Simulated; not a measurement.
# K4Ag2As2, r2SCAN: a self-consistent calculation at fixed positions

Program: an electronic-structure code (development build), plane waves with its own PAW datasets. The cell is disordered. It was generated, and needn't be a real material.

## Input

Lengths are in Å, energies in eV and positions fractional. Keys for the starting density, mixing and convergence are left out.

```yaml
crystal:
  lattice:
    - [6.246446, 0.31635, 0.866771]
    - [1.126965, 6.177482, -0.448133]
    - [-0.88281, -0.974078, 7.004481]
  atoms:
    - { symbol: K, position: [0.752767, 0.103623, 0.566775] }
    - { symbol: K, position: [0.26515, 0.211172, 0.307391] }
    - { symbol: K, position: [0.460868, 0.53125, 0.979998] }
    - { symbol: K, position: [0.267431, 0.023034, 0.787649] }
    - { symbol: Ag, position: [0.864607, 0.888264, 0.046538] }
    - { symbol: Ag, position: [0.561658, 0.622774, 0.447344] }
    - { symbol: As, position: [0.130318, 0.726034, 0.338697] }
    - { symbol: As, position: [0.895206, 0.556532, 0.709538] }
kpoints:
  mp_grid: { grid: [3, 3, 3], shift: [0.5, 0.5, 0.0] }
magnetization:
  spin_polarized: false
scf:
  occupations: { method: fermi_dirac }
  lower_state_search: "off"
hamiltonian:
  pseudopotentials: { kind: paw }
  xc: r2scan
basis:
  ecutwfc: 500
```

## Result

- Free energy: -31107.0620 eV per cell, -3888.3827 eV per atom (its zero depends on the PAW datasets)
- Energy extrapolated to zero smearing: -31107.0115 eV per cell
- Valence electrons: 104
- k-points at the start of the run: 14
- Spin: not polarised

Electrons near each atom are the smooth valence density's integral over a sphere (radii in Å: K 1.40, Ag 1.40, As 1.40). The spheres may overlap, only waves up to 11 Å⁻¹ are summed, and the values aren't ionic charges.

| Atom | Electrons |
|---|---|
| K 1 | 7.88 |
| K 2 | 7.85 |
| K 3 | 7.85 |
| K 4 | 7.82 |
| Ag 5 | 17.92 |
| Ag 6 | 17.95 |
| As 7 | 13.87 |
| As 8 | 13.82 |

Long-wave Fourier components of the smooth valence density, as the integral over the cell of the density times exp(-iG·r), in electrons:

| h k l | d, Å | Re | Im |
|---|---|---|---|
| 0 0 1 | 6.931 | -11.0 | -4.77 |
| 1 0 0 | 6.154 | 7.06 | 8.60 |
| 0 1 0 | 5.977 | -6.26 | 29.8 |
| 0 1 -1 | 5.160 | 6.83 | 2.19 |
| 1 1 0 | 4.866 | 5.23 | 5.57 |
| 1 0 1 | 4.739 | -2.02 | 5.14 |
| 1 0 -1 | 4.476 | 22.4 | -1.34 |
| 1 1 -1 | 4.284 | -16.7 | 31.6 |
| 0 1 1 | 4.080 | 24.0 | -4.65 |
| 1 -1 0 | 3.876 | 20.2 | -9.16 |
| 1 1 1 | 3.737 | 11.6 | 5.28 |
| 1 -1 1 | 3.690 | 21.8 | -11.7 |
| 0 0 2 | 3.465 | 7.98 | 8.85 |
| 0 1 -2 | 3.356 | 10.0 | 19.9 |

This state isn't known to be the ground state.
